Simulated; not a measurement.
# Rh4Sr2B4, PBEsol: a self-consistent calculation at fixed positions

Program: an electronic-structure code (development build), plane waves with its own PAW datasets. The cell is strained, with displaced atoms. It was generated, and needn't be a real material.

## Input

Lengths are in Å, energies in eV and positions fractional. Keys for the starting density, mixing and convergence are left out.

```yaml
crystal:
  lattice:
    - [-0.070636, 4.572463, 2.965885]
    - [-0.1547, -4.564875, 2.953977]
    - [5.227173, 0.043931, -3.160698]
  atoms:
    - { symbol: Rh, position: [0.381819, 0.39498, 0.757304] }
    - { symbol: Rh, position: [0.640691, 0.638722, 0.26277] }
    - { symbol: Rh, position: [0.381913, 0.881189, 0.748396] }
    - { symbol: Rh, position: [0.131054, 0.636354, 0.250015] }
    - { symbol: Sr, position: [0.015716, 0.030648, 0.013639] }
    - { symbol: Sr, position: [0.750976, 0.255184, 0.525653] }
    - { symbol: B, position: [0.322687, 0.678164, 0.997035] }
    - { symbol: B, position: [0.694528, 0.333714, 0.000752] }
    - { symbol: B, position: [0.438369, 0.592783, 0.497334] }
    - { symbol: B, position: [0.052002, 0.903229, 0.502999] }
kpoints:
  mp_grid: { grid: [4, 4, 4], shift: [0.0, 0.5, 0.5] }
magnetization:
  spin_polarized: false
scf:
  occupations: { method: fermi_dirac }
  lower_state_search: "off"
hamiltonian:
  pseudopotentials: { kind: paw }
  xc: pbesol
basis:
  ecutwfc: 420
```

## Result

- Free energy: -32954.4482 eV per cell, -3295.4448 eV per atom (its zero depends on the PAW datasets)
- Energy extrapolated to zero smearing: -32954.4098 eV per cell
- Valence electrons: 100
- k-points at the start of the run: 32
- Spin: not polarised

Electrons near each atom are the smooth valence density's integral over a sphere (radii in Å: Rh 1.40, Sr 1.40, B 1.15). The spheres may overlap, only waves up to 11 Å⁻¹ are summed, and the values aren't ionic charges.

| Atom | Electrons |
|---|---|
| Rh 1 | 16.84 |
| Rh 2 | 17.05 |
| Rh 3 | 16.97 |
| Rh 4 | 17.02 |
| Sr 5 | 8.22 |
| Sr 6 | 8.22 |
| B 7 | 3.13 |
| B 8 | 3.27 |
| B 9 | 3.17 |
| B 10 | 3.44 |

Long-wave Fourier components of the smooth valence density, as its integral over the cell times exp(-iG·r), in electrons:

| h k l | d, Å | Re | Im |
|---|---|---|---|
| 0 0 1 | 5.103 | -0.57 | 0.64 |
| 0 1 -1 | 4.592 | -15.9 | -14.8 |
| 1 -1 0 | 4.568 | -0.27 | 1.15 |
| 1 0 -1 | 4.567 | -12.6 | 14.4 |
| 1 0 0 | 4.374 | -14.2 | -13.1 |
| 0 1 0 | 4.330 | -13.9 | 15.9 |
| 1 -1 1 | 3.436 | 4.76 | -0.66 |
| 1 -1 -1 | 3.372 | 7.63 | 2.02 |
| 1 1 -1 | 2.953 | -0.03 | -2.14 |
| 0 1 -2 | 2.907 | 19.1 | -17.2 |
| 1 0 -2 | 2.881 | 17.4 | 19.0 |
| 1 0 1 | 2.738 | 16.4 | -19.8 |
| 0 1 1 | 2.711 | 17.8 | 12.8 |
| 1 -2 1 | 2.647 | -4.89 | -7.07 |

This state isn't known to be the ground state.
